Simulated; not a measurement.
# Cu5Y, a composed functional: a self-consistent calculation at fixed positions

Program: an electronic-structure code (development build), plane waves with its own PAW datasets. The cell is strained, with displaced atoms. It was generated, and needn't be a real material.

## Input

Lengths are in Å, energies in eV and positions fractional. Keys for the starting density, mixing and convergence are left out.

```yaml
crystal:
  lattice:
    - [5.004909, 0.007666, 0.007404]
    - [-2.495815, 4.330723, -0.005689]
    - [0.006061, -0.001878, 4.083283]
  atoms:
    - { symbol: Cu, position: [0.492146, 0.992068, 0.491231], spin: 1.0 }
    - { symbol: Cu, position: [0.488826, 0.504201, 0.510466], spin: 1.0 }
    - { symbol: Cu, position: [0.993932, 0.492738, 0.499286], spin: 1.0 }
    - { symbol: Cu, position: [0.337934, 0.670767, 0.999989], spin: 1.0 }
    - { symbol: Cu, position: [0.667664, 0.327256, 0.006607], spin: 1.0 }
    - { symbol: "Y", position: [0.002335, 0.011034, 0.988982], spin: 0.0 }
kpoints:
  mp_grid: { grid: [3, 3, 3], shift: [0, 0, 0] }
magnetization:
  spin_polarized: true
scf:
  occupations: { method: fermi_dirac }
hamiltonian:
  pseudopotentials: { kind: paw }
  xc: { exchange: pbesol, correlation: pbesol, exx: { coeff: 0.078 } }
basis:
  ecutwfc: 420
```

## Result

The hybrid ran on the mesh above. Its free energy and density were then corrected to a 4×4×5 mesh, by adding the change that a PBEsol run showed between the two meshes.

- Free energy: -36760.0691 eV per cell, -6126.6782 eV per atom (its zero depends on the PAW datasets)
- Valence electrons: 106
- k-points at the start of the run: 14
- Spin: collinear, with every site's spin moment under 0.01 μB

Electrons near each atom are the smooth valence density's integral over a sphere (radii in Å: Cu 1.40, Y 1.40). The spheres may overlap, only waves up to 11 Å⁻¹ are summed, and the values aren't ionic charges.

| Atom | Electrons |
|---|---|
| Cu 1 | 18.86 |
| Cu 2 | 18.84 |
| Cu 3 | 18.85 |
| Cu 4 | 18.80 |
| Cu 5 | 18.77 |
| Y 6 | 8.83 |

Long-wave Fourier components of the smooth valence density, as its integral over the cell times exp(-iG·r), in electrons:

| h k l | d, Å | Re | Im |
|---|---|---|---|
| 1 0 0 | 4.340 | -26.1 | -1.16 |
| 0 1 0 | 4.335 | -25.0 | -0.11 |
| 1 -1 0 | 4.329 | -26.5 | 2.55 |
| 0 0 1 | 4.083 | -9.25 | -0.09 |
| 1 0 1 | 2.977 | 5.35 | 1.79 |
| 1 -1 1 | 2.975 | 4.10 | 1.63 |
| 0 1 -1 | 2.974 | 6.45 | 0.19 |
| 1 0 -1 | 2.971 | 4.22 | 0.93 |
| 0 1 1 | 2.971 | 5.45 | -1.93 |
| 1 -1 -1 | 2.966 | 5.33 | -3.37 |
| 1 1 0 | 2.506 | 17.4 | -2.49 |
| 2 -1 0 | 2.502 | 17.5 | -2.90 |
| 1 -2 0 | 2.499 | 17.3 | -1.96 |
| 2 0 0 | 2.170 | 27.7 | 4.11 |

This state isn't known to be the ground state.
